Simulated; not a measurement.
# ScB, RPBE: a self-consistent calculation at fixed positions

Program: an electronic-structure code (development build), plane waves with its own PAW datasets. The cell is a known structure type with other elements put in, at an estimated volume. It was generated, and needn't be a real material.

## Input

Lengths are in Å, energies in eV and positions fractional. Keys for the starting density, mixing and convergence are left out.

```yaml
crystal:
  lattice:
    - [0.0, 2.310622, 2.310622]
    - [2.310622, 0.0, 2.310622]
    - [2.310622, 2.310622, 0.0]
  atoms:
    - { symbol: Sc, position: [0.0, 0.0, 0.0] }
    - { symbol: B, position: [0.5, 0.5, 0.5] }
kpoints:
  mp_grid: { grid: [7, 7, 7], shift: [0.0, 0.0, 0.0] }
magnetization:
  spin_polarized: false
scf:
  occupations: { method: cold, width: 0.0529 }
  lower_state_search: "off"
hamiltonian:
  pseudopotentials: { kind: paw }
  xc: rpbe
basis:
  ecutwfc: 420
```

## Result

- Free energy: -2296.2004 eV per cell, -1148.1002 eV per atom (its zero depends on the PAW datasets)
- Energy extrapolated to zero smearing: -2296.2002 eV per cell
- Valence electrons: 14
- k-points at the start of the run: 20
- Spin: not polarised

Electrons near each atom are the smooth valence density's integral over a sphere (radii in Å: Sc 1.40, B 1.15). The spheres may overlap, only waves up to 11 Å⁻¹ are summed, and the values aren't ionic charges.

| Atom | Electrons |
|---|---|
| Sc 1 | 10.09 |
| B 2 | 2.79 |

Long-wave Fourier components of the smooth valence density, as its integral over the cell times exp(-iG·r), in electrons:

| h k l | d, Å | Re | Im |
|---|---|---|---|
| 0 0 1 | 2.668 | 4.60 | 0.00 |
| 0 1 0 | 2.668 | 4.60 | 0.00 |
| 1 0 0 | 2.668 | 4.60 | 0.00 |
| 1 1 1 | 2.668 | 4.60 | 0.00 |
| 0 1 1 | 2.311 | 5.66 | 0.00 |
| 1 0 1 | 2.311 | 5.66 | 0.00 |
| 1 1 0 | 2.311 | 5.66 | 0.00 |
| 0 1 -1 | 1.634 | 3.06 | 0.00 |
| 1 0 -1 | 1.634 | 3.06 | 0.00 |
| 1 1 2 | 1.634 | 3.06 | 0.00 |
| 1 -1 0 | 1.634 | 3.06 | 0.00 |
| 1 2 1 | 1.634 | 3.06 | 0.00 |
| 2 1 1 | 1.634 | 3.06 | 0.00 |
| 0 1 2 | 1.393 | 1.99 | 0.00 |

This state isn't known to be the ground state.
